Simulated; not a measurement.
# P2V6, a composed functional: a self-consistent calculation at fixed positions

Program: an electronic-structure code (development build), plane waves with its own PAW datasets. The cell is a known structure type with other elements put in, at an estimated volume. It was generated, and needn't be a real material.

## Input

Lengths are in Å, energies in eV and positions fractional. Keys for the starting density, mixing and convergence are left out.

```yaml
crystal:
  lattice:
    - [4.634604, 0.0, 0.0]
    - [0.0, 4.634604, 0.0]
    - [0.0, 0.0, 4.634604]
  atoms:
    - { symbol: P, position: [0.0, 0.0, 0.0] }
    - { symbol: P, position: [0.5, 0.5, 0.5] }
    - { symbol: V, position: [0.25, 0.0, 0.5] }
    - { symbol: V, position: [0.5, 0.75, 0.0] }
    - { symbol: V, position: [0.75, 0.0, 0.5] }
    - { symbol: V, position: [0.5, 0.25, 0.0] }
    - { symbol: V, position: [0.0, 0.5, 0.75] }
    - { symbol: V, position: [0.0, 0.5, 0.25] }
kpoints:
  mp_grid: { grid: [2, 2, 2], shift: [0, 0, 0] }
magnetization:
  spin_polarized: false
scf:
  occupations: { method: fermi_dirac }
hamiltonian:
  pseudopotentials: { kind: paw }
  xc:
    exchange: pbe
    correlation: pbe
    exx: { coeff: 0.206, omega: 0.252 }
basis:
  ecutwfc: 420
```

## Result

The hybrid ran on the mesh above. Its free energy and density were then corrected to a 4×4×4 mesh, by adding the change that a PBE run showed between the two meshes.

- Free energy: -18984.9324 eV per cell, -2373.1165 eV per atom (its zero depends on the PAW datasets)
- Valence electrons: 88
- k-points at the start of the run: 4
- Spin: not polarised

Electrons near each atom are the smooth valence density's integral over a sphere (radii in Å: P 1.39, V 1.40). The spheres may overlap, only waves up to 11 Å⁻¹ are summed, and the values aren't ionic charges.

| Atom | Electrons |
|---|---|
| P 1 | 5.02 |
| P 2 | 5.02 |
| V 3 | 12.71 |
| V 4 | 12.71 |
| V 5 | 12.71 |
| V 6 | 12.71 |
| V 7 | 12.71 |
| V 8 | 12.71 |

Long-wave Fourier components of the smooth valence density, as the integral over the cell of the density times exp(-iG·r), in electrons:

| h k l | d, Å | Re | Im |
|---|---|---|---|
| 0 1 1 | 3.277 | -13.7 | 0.00 |
| 0 1 -1 | 3.277 | -13.7 | 0.00 |
| 1 0 1 | 3.277 | -13.7 | 0.00 |
| 1 0 -1 | 3.277 | -13.7 | 0.00 |
| 1 1 0 | 3.277 | -13.7 | 0.00 |
| 1 -1 0 | 3.277 | -13.7 | 0.00 |
| 0 0 2 | 2.317 | 15.1 | 0.00 |
| 0 2 0 | 2.317 | 15.1 | 0.00 |
| 2 0 0 | 2.317 | 15.1 | 0.00 |
| 0 1 2 | 2.073 | 23.4 | 0.00 |
| 0 1 -2 | 2.073 | 23.4 | 0.00 |
| 0 2 1 | 2.073 | -23.4 | 0.00 |
| 0 2 -1 | 2.073 | -23.4 | 0.00 |
| 1 0 2 | 2.073 | -23.4 | 0.00 |

This state isn't known to be the ground state.
